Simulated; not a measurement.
# Mo6Se8, PBE: a self-consistent calculation at fixed positions

Program: an electronic-structure code (development build), plane waves with its own PAW datasets. The cell is strained, with displaced atoms. It was generated, and needn't be a real material.

## Input

Lengths are in Å, energies in eV and positions fractional. Keys for the starting density, mixing and convergence are left out.

```yaml
crystal:
  lattice:
    - [4.723452, 2.721562, 3.662738]
    - [-4.728316, 2.736998, 3.657568]
    - [0.010936, -5.491728, 3.684604]
  atoms:
    - { symbol: Mo, position: [0.233514, 0.363431, 0.560949] }
    - { symbol: Mo, position: [0.568219, 0.260558, 0.427816] }
    - { symbol: Mo, position: [0.423114, 0.553787, 0.209969] }
    - { symbol: Mo, position: [0.814668, 0.581279, 0.434772] }
    - { symbol: Mo, position: [0.481289, 0.738111, 0.55858] }
    - { symbol: Mo, position: [0.558897, 0.426724, 0.780357] }
    - { symbol: Se, position: [0.388455, 0.128054, 0.751659] }
    - { symbol: Se, position: [0.747641, 0.384481, 0.085331] }
    - { symbol: Se, position: [0.122567, 0.768124, 0.371245] }
    - { symbol: Se, position: [0.624484, 0.910257, 0.22436] }
    - { symbol: Se, position: [0.260216, 0.605167, 0.928819] }
    - { symbol: Se, position: [0.869572, 0.265883, 0.624234] }
    - { symbol: Se, position: [0.167432, 0.278797, 0.210206] }
    - { symbol: Se, position: [0.753606, 0.835513, 0.775817] }
kpoints:
  mp_grid: { grid: [3, 3, 3], shift: [0.0, 0.5, 0.0] }
magnetization:
  spin_polarized: false
scf:
  occupations: { method: fermi_dirac }
  lower_state_search: "off"
hamiltonian:
  pseudopotentials: { kind: paw }
  xc: pbe
basis:
  ecutwfc: 420
```

## Result

- Free energy: -73489.2428 eV per cell, -5249.2316 eV per atom (its zero depends on the PAW datasets)
- Energy extrapolated to zero smearing: -73489.1247 eV per cell
- Valence electrons: 212
- k-points at the start of the run: 14
- Spin: not polarised

Electrons near each atom are the smooth valence density's integral over a sphere (radii in Å: Mo 1.40, Se 1.40). The spheres may overlap, only waves up to 11 Å⁻¹ are summed, and the values aren't ionic charges.

| Atom | Electrons |
|---|---|
| Mo 1 | 13.15 |
| Mo 2 | 13.13 |
| Mo 3 | 13.27 |
| Mo 4 | 12.87 |
| Mo 5 | 12.94 |
| Mo 6 | 13.36 |
| Se 7 | 15.58 |
| Se 8 | 15.28 |
| Se 9 | 15.16 |
| Se 10 | 15.03 |
| Se 11 | 15.44 |
| Se 12 | 15.45 |
| Se 13 | 15.18 |
| Se 14 | 15.12 |

Long-wave Fourier components of the smooth valence density, as its integral over the cell times exp(-iG·r), in electrons:

| h k l | d, Å | Re | Im |
|---|---|---|---|
| 0 0 1 | 6.605 | -25.8 | -2.07 |
| 0 1 0 | 6.566 | -37.6 | -9.83 |
| 1 0 0 | 6.560 | -33.9 | 4.76 |
| 0 1 -1 | 4.748 | -11.8 | -5.06 |
| 1 0 -1 | 4.734 | 1.55 | 6.39 |
| 1 -1 0 | 4.726 | 2.00 | 11.1 |
| 1 0 1 | 4.578 | -10.3 | -11.9 |
| 0 1 1 | 4.570 | 4.53 | 9.20 |
| 1 1 0 | 4.560 | -2.04 | 6.64 |
| 1 -1 1 | 3.849 | 6.19 | 15.7 |
| 1 1 -1 | 3.843 | 10.4 | 6.55 |
| 1 -1 -1 | 3.837 | -2.76 | 2.74 |
| 1 1 1 | 3.668 | 5.16 | 1.67 |
| 0 0 2 | 3.303 | -23.0 | -6.02 |

This state isn't known to be the ground state.
